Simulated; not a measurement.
# ILuO4Bi2, PBE: a self-consistent calculation at fixed positions

Program: an electronic-structure code (development build), plane waves with its own PAW datasets. The cell is a known structure type with other elements put in, then strained and with its atoms displaced. It was generated, and needn't be a real material.

## Input

Lengths are in Å, energies in eV and positions fractional. Keys for the starting density, mixing and convergence are left out.

```yaml
crystal:
  lattice:
    - [3.824053, -0.015334, -0.00864]
    - [-0.015334, 3.918729, 0.061454]
    - [-0.020014, 0.142351, 9.214754]
  atoms:
    - { symbol: I, position: [0.995016, 0.008949, 0.483887] }
    - { symbol: Lu, position: [0.015267, 0.003805, 0.0028] }
    - { symbol: O, position: [0.518038, 0.013906, 0.846162] }
    - { symbol: O, position: [0.984956, 0.511436, 0.849962] }
    - { symbol: O, position: [0.464337, 0.992081, 0.155989] }
    - { symbol: O, position: [0.006498, 0.50264, 0.139977] }
    - { symbol: Bi, position: [0.502198, 0.51499, 0.715087] }
    - { symbol: Bi, position: [0.492396, 0.486626, 0.284277] }
kpoints:
  mp_grid: { grid: [5, 5, 2], shift: [0.5, 0.0, 0.0] }
magnetization:
  spin_polarized: false
scf:
  occupations: { method: fermi_dirac }
  lower_state_search: "off"
hamiltonian:
  pseudopotentials: { kind: paw }
  xc: pbe
basis:
  ecutwfc: 420
```

## Result

- Free energy: -49312.3735 eV per cell, -6164.0467 eV per atom (its zero depends on the PAW datasets)
- Energy extrapolated to zero smearing: -49312.3734 eV per cell
- Valence electrons: 96
- k-points at the start of the run: 26
- Spin: not polarised

Electrons near each atom are the smooth valence density's integral over a sphere (radii in Å: I 1.40, Lu 1.40, O 0.95, Bi 1.40). The spheres may overlap, only waves up to 11 Å⁻¹ are summed, and the values aren't ionic charges.

| Atom | Electrons |
|---|---|
| I 1 | 15.19 |
| Lu 2 | 22.89 |
| O 3 | 5.64 |
| O 4 | 5.65 |
| O 5 | 5.67 |
| O 6 | 5.66 |
| Bi 7 | 12.71 |
| Bi 8 | 12.71 |

Long-wave Fourier components of the smooth valence density, as its integral over the cell times exp(-iG·r), in electrons:

| h k l | d, Å | Re | Im |
|---|---|---|---|
| 0 0 1 | 9.211 | 15.7 | -1.86 |
| 0 0 2 | 4.606 | 7.31 | 1.76 |
| 0 1 0 | 3.917 | 12.2 | -0.80 |
| 1 0 0 | 3.824 | 12.2 | -2.09 |
| 0 1 1 | 3.646 | 9.57 | -1.40 |
| 0 1 -1 | 3.565 | 12.2 | 2.03 |
| 1 0 -1 | 3.537 | 14.3 | -0.89 |
| 1 0 1 | 3.526 | 9.38 | -3.56 |
| 0 0 3 | 3.070 | -0.05 | -4.58 |
| 0 1 2 | 3.031 | 41.5 | 0.59 |
| 1 0 -2 | 2.948 | 43.6 | -2.18 |
| 0 1 -2 | 2.939 | 38.4 | -2.74 |
| 1 0 2 | 2.936 | 39.6 | 0.22 |
| 1 -1 0 | 2.747 | 22.9 | -1.28 |

This state isn't known to be the ground state.
